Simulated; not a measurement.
# Se8Mg2Sc4, a composed functional: a self-consistent calculation at fixed positions

Program: an electronic-structure code (development build), plane waves with its own PAW datasets. The cell is a known structure type with other elements put in, at an estimated volume. It was generated, and needn't be a real material.

## Input

Lengths are in Å, energies in eV and positions fractional. Keys for the starting density, mixing and convergence are left out.

```yaml
crystal:
  lattice:
    - [0.0, 5.55423, 5.55423]
    - [5.55423, 0.0, 5.55423]
    - [5.55423, 5.55423, 0.0]
  atoms:
    - { symbol: Se, position: [0.383, 0.383, 0.383] }
    - { symbol: Se, position: [0.399, 0.867, 0.867] }
    - { symbol: Se, position: [0.383, 0.383, 0.851] }
    - { symbol: Se, position: [0.867, 0.399, 0.867] }
    - { symbol: Se, position: [0.851, 0.383, 0.383] }
    - { symbol: Se, position: [0.867, 0.867, 0.867] }
    - { symbol: Se, position: [0.383, 0.851, 0.383] }
    - { symbol: Se, position: [0.867, 0.867, 0.399] }
    - { symbol: Mg, position: [0.0, 0.0, 0.0] }
    - { symbol: Mg, position: [0.25, 0.25, 0.25] }
    - { symbol: Sc, position: [0.625, 0.625, 0.625] }
    - { symbol: Sc, position: [0.125, 0.625, 0.625] }
    - { symbol: Sc, position: [0.625, 0.625, 0.125] }
    - { symbol: Sc, position: [0.625, 0.125, 0.625] }
kpoints:
  mp_grid: { grid: [3, 3, 3], shift: [0.0, 0.0, 0.0] }
magnetization:
  spin_polarized: false
scf:
  occupations: { method: fermi_dirac }
  lower_state_search: "off"
hamiltonian:
  pseudopotentials: { kind: paw }
  xc: { exchange: rpw86, correlation: pbe }
basis:
  ecutwfc: 420
```

## Result

- Free energy: -56533.4180 eV per cell, -4038.1013 eV per atom (its zero depends on the PAW datasets)
- Energy extrapolated to zero smearing: -56533.4174 eV per cell
- Valence electrons: 192
- k-points at the start of the run: 4
- Spin: not polarised

Electrons near each atom are the smooth valence density's integral over a sphere (radii in Å: Se 1.40, Mg 1.40, Sc 1.40). The spheres may overlap, only waves up to 11 Å⁻¹ are summed, and the values aren't ionic charges.

| Atom | Electrons |
|---|---|
| Se 1 | 15.18 |
| Se 2 | 15.18 |
| Se 3 | 15.18 |
| Se 4 | 15.18 |
| Se 5 | 15.18 |
| Se 6 | 15.18 |
| Se 7 | 15.18 |
| Se 8 | 15.18 |
| Mg 9 | 9.02 |
| Mg 10 | 9.02 |
| Sc 11 | 9.55 |
| Sc 12 | 9.55 |
| Sc 13 | 9.55 |
| Sc 14 | 9.55 |

Long-wave Fourier components of the smooth valence density, as its integral over the cell times exp(-iG·r), in electrons:

| h k l | d, Å | Re | Im |
|---|---|---|---|
| 0 0 1 | 6.413 | -10.5 | 10.5 |
| 0 1 0 | 6.413 | -10.5 | 10.5 |
| 1 0 0 | 6.413 | -10.5 | 10.5 |
| 1 1 1 | 6.413 | -10.5 | -10.5 |
| 0 1 -1 | 3.927 | 16.5 | 0.00 |
| 1 0 -1 | 3.927 | 16.5 | 0.00 |
| 1 1 2 | 3.927 | 16.5 | 0.00 |
| 1 -1 0 | 3.927 | 16.5 | 0.00 |
| 1 2 1 | 3.927 | 16.5 | 0.00 |
| 2 1 1 | 3.927 | 16.5 | 0.00 |
| 0 1 2 | 3.349 | 15.4 | 15.4 |
| 0 2 1 | 3.349 | 15.4 | 15.4 |
| 1 0 2 | 3.349 | 15.4 | 15.4 |
| 1 1 -1 | 3.349 | 15.4 | -15.4 |

This state isn't known to be the ground state.
